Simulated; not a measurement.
# AgSbLi2, r2SCAN: a self-consistent calculation at fixed positions

Program: an electronic-structure code (development build), plane waves with its own PAW datasets. The cell is a slab in vacuum. It was generated, and needn't be a real material.

## Input

Lengths are in Å, energies in eV and positions fractional. Keys for the starting density, mixing and convergence are left out.

```yaml
crystal:
  lattice:
    - [4.715638, 0.0, 0.0]
    - [-0.028413, -4.710581, 0.0]
    - [0.0, 0.0, 18.38022175]
  atoms:
    - { symbol: Ag, position: [0.934468, 0.53767, 0.46265021] }
    - { symbol: Sb, position: [0.406996, 0.62388, 0.53566013] }
    - { symbol: Li, position: [0.288852, 0.152791, 0.46245362] }
    - { symbol: Li, position: [0.990385, 0.133915, 0.53754639] }
kpoints:
  mp_grid: { grid: [4, 4, 1], shift: [0.0, 0.5, 0.0] }
magnetization:
  spin_polarized: false
scf:
  occupations: { method: fermi_dirac }
  lower_state_search: "off"
hamiltonian:
  pseudopotentials: { kind: paw }
  xc: r2scan
efield:
  axis: 3
  dipole_correction: true
basis:
  ecutwfc: 500
```

## Result

- Free energy: -14512.4958 eV per cell, -3628.1240 eV per atom (its zero depends on the PAW datasets)
- Energy extrapolated to zero smearing: -14512.4775 eV per cell
- Valence electrons: 40
- k-points at the start of the run: 8
- Spin: not polarised

Electrons near each atom are the smooth valence density's integral over a sphere (radii in Å: Ag 1.40, Sb 1.40, Li 1.40). The spheres may overlap, only waves up to 11 Å⁻¹ are summed, and the values aren't ionic charges.

| Atom | Electrons |
|---|---|
| Ag 1 | 18.11 |
| Sb 2 | 13.14 |
| Li 3 | 2.76 |
| Li 4 | 2.64 |

Long-wave Fourier components of the smooth valence density, as its integral over the cell times exp(-iG·r), in electrons:

| h k l | d, Å | Re | Im |
|---|---|---|---|
| 0 0 1 | 18.380 | -38.3 | -1.06 |
| 0 0 2 | 9.190 | 33.7 | 2.08 |
| 0 0 3 | 6.127 | -27.1 | -2.97 |
| 1 0 0 | 4.716 | 6.23 | -2.38 |
| 0 1 0 | 4.711 | -21.3 | 8.56 |
| 0 0 4 | 4.595 | 19.5 | 3.64 |
| 1 0 1 | 4.568 | -3.62 | -2.64 |
| 1 0 -1 | 4.568 | -8.43 | 7.18 |
| 0 1 1 | 4.563 | 19.4 | -6.46 |
| 0 1 -1 | 4.563 | 21.4 | -9.96 |
| 1 0 2 | 4.196 | 0.94 | 7.21 |
| 1 0 -2 | 4.196 | 9.92 | -11.2 |
| 0 1 2 | 4.192 | -16.2 | 3.89 |
| 0 1 -2 | 4.192 | -19.9 | 10.6 |

This state isn't known to be the ground state.
